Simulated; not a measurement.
# LaPd2Si2, r2SCAN: a self-consistent calculation at fixed positions

Program: an electronic-structure code (development build), plane waves with its own PAW datasets. The cell is a slab in vacuum. It was generated, and needn't be a real material.

## Input

Lengths are in Å, energies in eV and positions fractional. Keys for the starting density, mixing and convergence are left out.

```yaml
crystal:
  lattice:
    - [4.202728, 0.0, 0.0]
    - [2.130748, -5.3225, 0.0]
    - [0.0, 0.0, 20.64844303]
  atoms:
    - { symbol: La, position: [0.082536, 0.922878, 0.46819874] }
    - { symbol: Pd, position: [0.780842, 0.405254, 0.41165331] }
    - { symbol: Pd, position: [0.328825, 0.332512, 0.50955407] }
    - { symbol: Si, position: [0.558423, 0.945865, 0.58834669] }
    - { symbol: Si, position: [0.706894, 0.541343, 0.53383586] }
kpoints:
  mp_grid: { grid: [5, 4, 1], shift: [0.0, 0.0, 0.0] }
magnetization:
  spin_polarized: false
scf:
  occupations: { method: gaussian, width: 0.049 }
  lower_state_search: "off"
hamiltonian:
  pseudopotentials: { kind: paw }
  xc: r2scan
efield:
  axis: 3
  dipole_correction: true
basis:
  ecutwfc: 500
```

## Result

- Free energy: -21513.0544 eV per cell, -4302.6109 eV per atom (its zero depends on the PAW datasets)
- Energy extrapolated to zero smearing: -21513.0507 eV per cell
- Valence electrons: 55
- k-points at the start of the run: 11
- Spin: not polarised

Electrons near each atom are the smooth valence density's integral over a sphere (radii in Å: La 1.40, Pd 1.40, Si 1.40). The spheres may overlap, only waves up to 11 Å⁻¹ are summed, and the values aren't ionic charges.

| Atom | Electrons |
|---|---|
| La 1 | 8.18 |
| Pd 2 | 17.17 |
| Pd 3 | 17.41 |
| Si 4 | 2.94 |
| Si 5 | 3.34 |

Long-wave Fourier components of the smooth valence density, as the integral over the cell of the density times exp(-iG·r), in electrons:

| h k l | d, Å | Re | Im |
|---|---|---|---|
| 0 0 1 | 20.648 | -50.5 | -7.51 |
| 0 0 2 | 10.324 | 38.9 | 12.5 |
| 0 0 3 | 6.883 | -24.2 | -13.4 |
| 0 1 0 | 5.322 | -14.1 | -17.2 |
| 0 0 4 | 5.162 | 11.1 | 10.0 |
| 0 1 1 | 5.154 | 8.78 | 21.8 |
| 0 1 -1 | 5.154 | 16.3 | 10.2 |
| 0 1 2 | 4.731 | -2.53 | -21.8 |
| 0 1 -2 | 4.731 | -14.2 | -3.78 |
| 0 1 3 | 4.210 | -2.28 | 17.0 |
| 0 1 -3 | 4.210 | 8.34 | 0.37 |
| 0 0 5 | 4.130 | -2.86 | -3.69 |
| 1 1 0 | 3.916 | 1.94 | -2.92 |
| 1 0 0 | 3.902 | -1.20 | 0.94 |

This state isn't known to be the ground state.
